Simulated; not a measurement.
# NaTlCs2Cl6, PBE: a self-consistent calculation at fixed positions

Program: an electronic-structure code (development build), plane waves with its own PAW datasets. The cell is a known structure type with other elements put in, at an estimated volume. It was generated, and needn't be a real material.

## Input

Lengths are in Å, energies in eV and positions fractional. Keys for the starting density, mixing and convergence are left out.

```yaml
crystal:
  lattice:
    - [0.0, 5.396691, 5.396691]
    - [5.396691, 0.0, 5.396691]
    - [5.396691, 5.396691, 0.0]
  atoms:
    - { symbol: Na, position: [0.0, 0.0, 0.0] }
    - { symbol: Tl, position: [0.5, 0.5, 0.5] }
    - { symbol: Cs, position: [0.25, 0.25, 0.25] }
    - { symbol: Cs, position: [0.75, 0.75, 0.75] }
    - { symbol: Cl, position: [0.7477, 0.2523, 0.2523] }
    - { symbol: Cl, position: [0.2523, 0.7477, 0.2523] }
    - { symbol: Cl, position: [0.2523, 0.7477, 0.7477] }
    - { symbol: Cl, position: [0.7477, 0.2523, 0.7477] }
    - { symbol: Cl, position: [0.2523, 0.2523, 0.7477] }
    - { symbol: Cl, position: [0.7477, 0.7477, 0.2523] }
kpoints:
  mp_grid: { grid: [3, 3, 3], shift: [0.0, 0.0, 0.0] }
magnetization:
  spin_polarized: false
scf:
  occupations: { method: fermi_dirac, width: 0.0168 }
  lower_state_search: "off"
hamiltonian:
  pseudopotentials: { kind: paw }
  xc: pbe
basis:
  ecutwfc: 420
```

## Result

- Free energy: -30763.9069 eV per cell, -3076.3907 eV per atom (its zero depends on the PAW datasets)
- Energy extrapolated to zero smearing: -30763.9069 eV per cell
- Valence electrons: 82
- k-points at the start of the run: 4
- Spin: not polarised

Electrons near each atom are the smooth valence density's integral over a sphere (radii in Å: Na 1.40, Tl 1.40, Cs 1.40, Cl 1.28). The spheres may overlap, only waves up to 11 Å⁻¹ are summed, and the values aren't ionic charges.

| Atom | Electrons |
|---|---|
| Na 1 | 8.29 |
| Tl 2 | 11.07 |
| Cs 3 | 6.67 |
| Cs 4 | 6.67 |
| Cl 5 | 6.18 |
| Cl 6 | 6.18 |
| Cl 7 | 6.18 |
| Cl 8 | 6.18 |
| Cl 9 | 6.18 |
| Cl 10 | 6.18 |

Long-wave Fourier components of the smooth valence density, as its integral over the cell times exp(-iG·r), in electrons:

| h k l | d, Å | Re | Im |
|---|---|---|---|
| 0 0 1 | 6.232 | -3.24 | 0.00 |
| 0 1 0 | 6.232 | -3.24 | 0.00 |
| 1 0 0 | 6.232 | -3.24 | 0.00 |
| 1 1 1 | 6.232 | -3.24 | 0.00 |
| 0 1 1 | 5.397 | 17.3 | 0.00 |
| 1 0 1 | 5.397 | 17.3 | 0.00 |
| 1 1 0 | 5.397 | 17.3 | 0.00 |
| 0 1 -1 | 3.816 | 15.1 | 0.00 |
| 1 0 -1 | 3.816 | 15.1 | 0.00 |
| 1 1 2 | 3.816 | 15.1 | 0.00 |
| 1 -1 0 | 3.816 | 15.1 | 0.00 |
| 1 2 1 | 3.816 | 15.1 | 0.00 |
| 2 1 1 | 3.816 | 15.1 | 0.00 |
| 0 1 2 | 3.254 | -0.45 | 0.00 |

This state isn't known to be the ground state.
